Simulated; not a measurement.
# Si2Te4F, PBE: a self-consistent calculation at fixed positions

Program: an electronic-structure code (development build), plane waves with its own PAW datasets. The cell is a crystal's, with a point defect. It was generated, and needn't be a real material.

## Input

Lengths are in Å, energies in eV and positions fractional. Keys for the starting density, mixing and convergence are left out.

```yaml
crystal:
  lattice:
    - [6.538736, 3.531229, -0.186151]
    - [-2.329211, 3.7904, -0.084111]
    - [4.353986, -0.328031, 6.775759]
  atoms:
    - { symbol: Si, position: [0.992529, 0.981115, 0.998734] }
    - { symbol: Si, position: [0.507489, 0.496166, 0.989453] }
    - { symbol: Te, position: [0.037338, 0.630819, 0.257097] }
    - { symbol: Te, position: [0.532238, 0.153695, 0.257152] }
    - { symbol: Te, position: [0.466474, 0.873465, 0.728843] }
    - { symbol: Te, position: [0.968792, 0.349619, 0.719856] }
    - { symbol: F, position: [0.126117, 0.730964, 0.529801] }
kpoints:
  mp_grid: { grid: [3, 4, 3], shift: [0.5, 0.5, 0.0] }
magnetization:
  spin_polarized: false
scf:
  occupations: { method: fermi_dirac }
  lower_state_search: "off"
hamiltonian:
  pseudopotentials: { kind: paw }
  xc: pbe
total_charge: 2
basis:
  ecutwfc: 420
```

## Result

- Free energy: -30005.6326 eV per cell, -4286.5189 eV per atom (its zero depends on the PAW datasets)
- Energy extrapolated to zero smearing: -30005.5107 eV per cell
- Valence electrons: 77
- k-points at the start of the run: 18
- Spin: not polarised

Electrons near each atom are the smooth valence density's integral over a sphere (radii in Å: Si 1.40, Te 1.40, F 0.96). The spheres may overlap, only waves up to 11 Å⁻¹ are summed, and the values aren't ionic charges.

| Atom | Electrons |
|---|---|
| Si 1 | 2.56 |
| Si 2 | 2.55 |
| Te 3 | 13.64 |
| Te 4 | 13.67 |
| Te 5 | 13.68 |
| Te 6 | 13.60 |
| F 7 | 6.54 |

Long-wave Fourier components of the smooth valence density, as its integral over the cell times exp(-iG·r), in electrons:

| h k l | d, Å | Re | Im |
|---|---|---|---|
| 0 0 1 | 6.816 | -6.34 | 1.11 |
| 1 0 0 | 6.657 | 4.54 | -5.13 |
| 1 0 1 | 6.376 | -4.63 | 5.51 |
| 0 1 -1 | 4.272 | 2.19 | -7.61 |
| 0 1 0 | 4.172 | -0.66 | 4.14 |
| 1 0 -1 | 3.966 | -5.43 | 3.65 |
| 1 -1 1 | 3.908 | -15.2 | 1.06 |
| 1 0 2 | 3.788 | 3.03 | -6.14 |
| 1 1 0 | 3.716 | -13.2 | 5.28 |
| 2 0 1 | 3.706 | -17.4 | 4.96 |
| 0 0 2 | 3.408 | -31.9 | -6.56 |
| 1 -1 2 | 3.403 | 33.3 | 2.75 |
| 1 -1 0 | 3.378 | -33.9 | -3.83 |
| 1 1 -1 | 3.347 | -34.0 | -2.29 |

This state isn't known to be the ground state.
